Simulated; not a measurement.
# O6Ir2Ca2, PBE: a self-consistent calculation at fixed positions

Program: an electronic-structure code (development build), plane waves with its own PAW datasets. The cell is disordered. It was generated, and needn't be a real material.

## Input

Lengths are in Å, energies in eV and positions fractional. Keys for the starting density, mixing and convergence are left out.

```yaml
crystal:
  lattice:
    - [4.81943, -0.080389, -1.291943]
    - [1.094765, 4.877737, 0.530416]
    - [0.660308, -0.649773, 5.081501]
  atoms:
    - { symbol: O, position: [0.482707, 0.45839, 0.461157] }
    - { symbol: O, position: [0.174785, 0.09738, 0.138252] }
    - { symbol: O, position: [0.580096, 0.167896, 0.291455] }
    - { symbol: O, position: [0.348527, 0.880791, 0.44394] }
    - { symbol: O, position: [0.959783, 0.395132, 0.036565] }
    - { symbol: O, position: [0.299593, 0.41068, 0.1629] }
    - { symbol: Ir, position: [0.606255, 0.676123, 0.144397] }
    - { symbol: Ir, position: [0.153562, 0.833163, 0.798629] }
    - { symbol: Ca, position: [0.030772, 0.359165, 0.514064] }
    - { symbol: Ca, position: [0.609513, 0.14456, 0.826113] }
kpoints:
  mp_grid: { grid: [4, 4, 4], shift: [0.5, 0.5, 0.5] }
magnetization:
  spin_polarized: false
scf:
  occupations: { method: fermi_dirac }
  lower_state_search: "off"
hamiltonian:
  pseudopotentials: { kind: paw }
  xc: pbe
basis:
  ecutwfc: 420
```

## Result

- Free energy: -30888.7007 eV per cell, -3088.8701 eV per atom (its zero depends on the PAW datasets)
- Energy extrapolated to zero smearing: -30888.5504 eV per cell
- Valence electrons: 90
- k-points at the start of the run: 32
- Spin: not polarised

Electrons near each atom are the smooth valence density's integral over a sphere (radii in Å: O 0.95, Ir 1.40, Ca 1.40). The spheres may overlap, only waves up to 11 Å⁻¹ are summed, and the values aren't ionic charges.

| Atom | Electrons |
|---|---|
| O 1 | 5.55 |
| O 2 | 5.45 |
| O 3 | 5.48 |
| O 4 | 5.43 |
| O 5 | 5.54 |
| O 6 | 5.51 |
| Ir 7 | 15.78 |
| Ir 8 | 15.78 |
| Ca 9 | 8.60 |
| Ca 10 | 8.62 |

Long-wave Fourier components of the smooth valence density, as its integral over the cell times exp(-iG·r), in electrons:

| h k l | d, Å | Re | Im |
|---|---|---|---|
| 0 0 1 | 5.119 | 8.38 | -8.15 |
| 0 1 0 | 4.954 | -2.21 | 0.76 |
| 1 0 0 | 4.876 | -8.36 | -10.0 |
| 1 1 0 | 3.814 | 4.85 | -10.6 |
| 1 0 -1 | 3.791 | -4.31 | -10.1 |
| 0 1 1 | 3.618 | -2.92 | 16.9 |
| 0 1 -1 | 3.505 | 6.30 | -6.24 |
| 1 0 1 | 3.318 | 6.10 | 17.5 |
| 1 -1 0 | 3.213 | -4.22 | -2.49 |
| 1 1 -1 | 3.182 | 9.22 | -14.5 |
| 1 1 1 | 2.949 | -12.0 | 9.32 |
| 1 -1 -1 | 2.864 | -5.45 | 14.5 |
| 1 -1 1 | 2.598 | 14.1 | -16.0 |
| 0 0 2 | 2.560 | -2.73 | -2.60 |

This state isn't known to be the ground state.
